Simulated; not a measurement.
# V4O6, a composed functional: a self-consistent calculation at fixed positions

Program: an electronic-structure code (development build), plane waves with its own PAW datasets. The cell is strained, with displaced atoms. It was generated, and needn't be a real material.

## Input

Lengths are in Å, energies in eV and positions fractional. Keys for the starting density, mixing and convergence are left out.

```yaml
crystal:
  lattice:
    - [5.43653136, 0.15008083, 0.09659211]
    - [3.33045614, 4.53502238, -0.01544631]
    - [3.3266783, 1.67180337, 4.04032525]
  atoms:
    - { symbol: V, position: [0.10914226, 0.10423323, 0.09359636] }
    - { symbol: V, position: [0.40548204, 0.39423249, 0.38396261] }
    - { symbol: V, position: [0.90309391, 0.90109557, 0.89107768] }
    - { symbol: V, position: [0.59459558, 0.60115923, 0.61377651] }
    - { symbol: O, position: [0.68733591, 0.80456529, 0.25642538] }
    - { symbol: O, position: [0.24347929, 0.7048051, 0.7998117] }
    - { symbol: O, position: [0.79679487, 0.24414754, 0.71380248] }
    - { symbol: O, position: [0.30300237, 0.21123131, 0.74540772] }
    - { symbol: O, position: [0.7516204, 0.29194014, 0.20544641] }
    - { symbol: O, position: [0.21086864, 0.74807351, 0.31158422] }
kpoints:
  mp_grid: { grid: [5, 4, 5], shift: [0.0, 0.5, 0.5] }
magnetization:
  spin_polarized: false
scf:
  occupations: { method: fermi_dirac }
  lower_state_search: "off"
hamiltonian:
  pseudopotentials: { kind: paw }
  xc: { exchange: { b88: 0.65, slater: 0.35 }, correlation: lyp }
basis:
  ecutwfc: 420
```

## Result

- Free energy: -14901.3080 eV per cell, -1490.1308 eV per atom (its zero depends on the PAW datasets)
- Energy extrapolated to zero smearing: -14901.2105 eV per cell
- Valence electrons: 88
- k-points at the start of the run: 50
- Spin: not polarised

Electrons near each atom are the smooth valence density's integral over a sphere (radii in Å: V 1.40, O 0.95). The spheres may overlap, only waves up to 11 Å⁻¹ are summed, and the values aren't ionic charges.

| Atom | Electrons |
|---|---|
| V 1 | 17.96 |
| V 2 | 18.15 |
| V 3 | 18.32 |
| V 4 | 17.93 |
| O 5 | 6.50 |
| O 6 | 7.05 |
| O 7 | 6.55 |
| O 8 | 6.70 |
| O 9 | 6.96 |
| O 10 | 6.39 |

Long-wave Fourier components of the smooth valence density, as its integral over the cell times exp(-iG·r), in electrons:

| h k l | d, Å | Re | Im |
|---|---|---|---|
| 1 1 1 | 4.755 | -0.06 | 0.28 |
| 0 1 0 | 4.157 | 0.47 | -0.65 |
| 0 0 1 | 4.006 | 0.61 | 0.84 |
| 1 0 0 | 3.921 | -1.25 | -0.75 |
| 1 0 1 | 3.642 | 19.1 | 1.32 |
| 1 1 0 | 3.621 | 20.5 | 0.23 |
| 0 1 1 | 3.585 | 18.1 | -0.72 |
| 1 2 1 | 2.786 | -34.9 | -0.15 |
| 1 1 2 | 2.704 | -34.2 | 0.14 |
| 2 1 1 | 2.665 | -33.1 | 1.30 |
| 0 1 -1 | 2.480 | 20.8 | -1.10 |
| 1 -1 0 | 2.428 | 20.0 | 0.30 |
| 2 2 2 | 2.377 | -42.7 | 1.14 |
| 2 2 1 | 2.366 | 0.14 | 1.12 |

This state isn't known to be the ground state.
